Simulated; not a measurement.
# Al2Ag2, a composed functional: a self-consistent calculation at fixed positions

Program: an electronic-structure code (development build), plane waves with its own PAW datasets. The cell is strained, with displaced atoms. It was generated, and needn't be a real material.

## Input

Lengths are in Å, energies in eV and positions fractional. Keys for the starting density, mixing and convergence are left out.

```yaml
crystal:
  lattice:
    - [2.963827, 0.006847, 0.004164]
    - [-1.475984, 2.596403, -0.005078]
    - [-1.467395, 0.852766, 8.915291]
  atoms:
    - { symbol: Al, position: [0.382621, 0.634151, 0.121834] }
    - { symbol: Al, position: [0.652277, 0.294717, 0.89027] }
    - { symbol: Ag, position: [0.86681, 0.109278, 0.641305] }
    - { symbol: Ag, position: [0.126619, 0.866499, 0.370151] }
kpoints:
  mp_grid: { grid: [7, 7, 2], shift: [0.0, 0.0, 0.5] }
magnetization:
  spin_polarized: false
scf:
  occupations: { method: gaussian, width: 0.2221 }
  lower_state_search: "off"
hamiltonian:
  pseudopotentials: { kind: paw }
  xc: { exchange: r2scan, correlation: pbe }
basis:
  ecutwfc: 500
```

## Result

- Free energy: -16287.9070 eV per cell, -4071.9767 eV per atom (its zero depends on the PAW datasets)
- Energy extrapolated to zero smearing: -16287.8966 eV per cell
- Valence electrons: 44
- k-points at the start of the run: 49
- Spin: not polarised

Electrons near each atom are the smooth valence density's integral over a sphere (radii in Å: Al 1.40, Ag 1.40). The spheres may overlap, only waves up to 11 Å⁻¹ are summed, and the values aren't ionic charges.

| Atom | Electrons |
|---|---|
| Al 1 | 2.11 |
| Al 2 | 2.11 |
| Ag 3 | 18.10 |
| Ag 4 | 18.10 |

Long-wave Fourier components of the smooth valence density, as its integral over the cell times exp(-iG·r), in electrons:

| h k l | d, Å | Re | Im |
|---|---|---|---|
| 0 0 1 | 8.918 | -20.0 | 0.71 |
| 0 0 2 | 4.459 | -3.77 | 0.27 |
| 0 0 3 | 2.973 | 20.4 | -2.21 |
| 0 1 0 | 2.588 | 16.0 | 1.19 |
| 1 0 0 | 2.568 | 15.0 | 0.34 |
| 1 -1 -1 | 2.557 | 16.5 | -0.24 |
| 0 1 1 | 2.551 | 1.06 | 0.05 |
| 1 0 -1 | 2.533 | 2.14 | 0.12 |
| 1 -1 0 | 2.525 | -0.27 | 0.05 |
| 0 1 -1 | 2.425 | -20.8 | -2.36 |
| 1 0 1 | 2.408 | -20.9 | 0.33 |
| 1 -1 -2 | 2.396 | -20.6 | -0.33 |
| 0 1 2 | 2.336 | -15.8 | -0.06 |
| 1 0 -2 | 2.323 | -16.4 | -1.52 |

This state isn't known to be the ground state.
